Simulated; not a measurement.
# RhS3, r2SCAN: a self-consistent calculation at fixed positions

Program: an electronic-structure code (development build), plane waves with its own PAW datasets. The system is an isolated atom, molecule or cluster in a periodic box.

## Input

Lengths are in Å, energies in eV and positions fractional. Keys for the starting density, mixing and convergence are left out.

```yaml
crystal:
  lattice:
    - [12.104292, 0.0, 0.0]
    - [0.0, 12.104292, 0.0]
    - [0.0, 0.0, 12.104292]
  atoms:
    - { symbol: Rh, position: [0.5, 0.5, 0.5], spin: 1 }
    - { symbol: S, position: [0.674251719, 0.5, 0.571585536] }
    - { symbol: S, position: [0.41287414, 0.650906415, 0.571585536] }
    - { symbol: S, position: [0.41287414, 0.349093585, 0.571585536] }
kpoints:
  mp_grid: { grid: [1, 1, 1], shift: [0.0, 0.0, 0.0] }
magnetization:
  spin_polarized: true
scf:
  occupations: { method: fermi_dirac }
hamiltonian:
  pseudopotentials: { kind: paw }
  xc: r2scan
basis:
  ecutwfc: 500
```

## Result

- Free energy: -9128.2795 eV per cell, -2282.0699 eV per atom (its zero depends on the PAW datasets)
- Energy extrapolated to zero smearing: -9128.2568 eV per cell
- Valence electrons: 35
- k-points at the start of the run: 1
- Spin: collinear
- Total spin moment of the cell: about 3.0 μB

Electrons near each atom are the smooth valence density's integral over a sphere (radii in Å: Rh 1.40, S 1.32). The spheres may overlap, only waves up to 11 Å⁻¹ are summed, and the values aren't ionic charges. The spin moments are the program's own, from other spheres that don't overlap.

| Atom | Electrons | Spin moment, μB |
|---|---|---|
| Rh 1 | 16.09 | 0.73 |
| S 2 | 5.01 | 0.42 |
| S 3 | 5.01 | 0.42 |
| S 4 | 5.01 | 0.42 |

Long-wave Fourier components of the smooth valence density, as its integral over the cell times exp(-iG·r), in electrons:

| h k l | d, Å | Re | Im |
|---|---|---|---|
| 0 0 1 | 12.104 | -31.8 | 7.55 |
| 0 1 0 | 12.104 | -28.7 | 0.00 |
| 1 0 0 | 12.104 | -28.7 | -0.85 |
| 0 1 1 | 8.559 | 26.4 | -5.20 |
| 0 1 -1 | 8.559 | 26.4 | 5.20 |
| 1 0 1 | 8.559 | 26.7 | -4.47 |
| 1 0 -1 | 8.559 | 26.0 | 5.92 |
| 1 1 0 | 8.559 | 23.6 | -1.48 |
| 1 -1 0 | 8.559 | 23.6 | -1.48 |
| 1 1 1 | 6.988 | -21.4 | 4.60 |
| 1 1 -1 | 6.988 | -22.6 | -2.07 |
| 1 -1 1 | 6.988 | -21.4 | 4.60 |
| 1 -1 -1 | 6.988 | -22.6 | -2.07 |
| 0 0 2 | 6.052 | 24.0 | -11.6 |

This state isn't known to be the ground state.
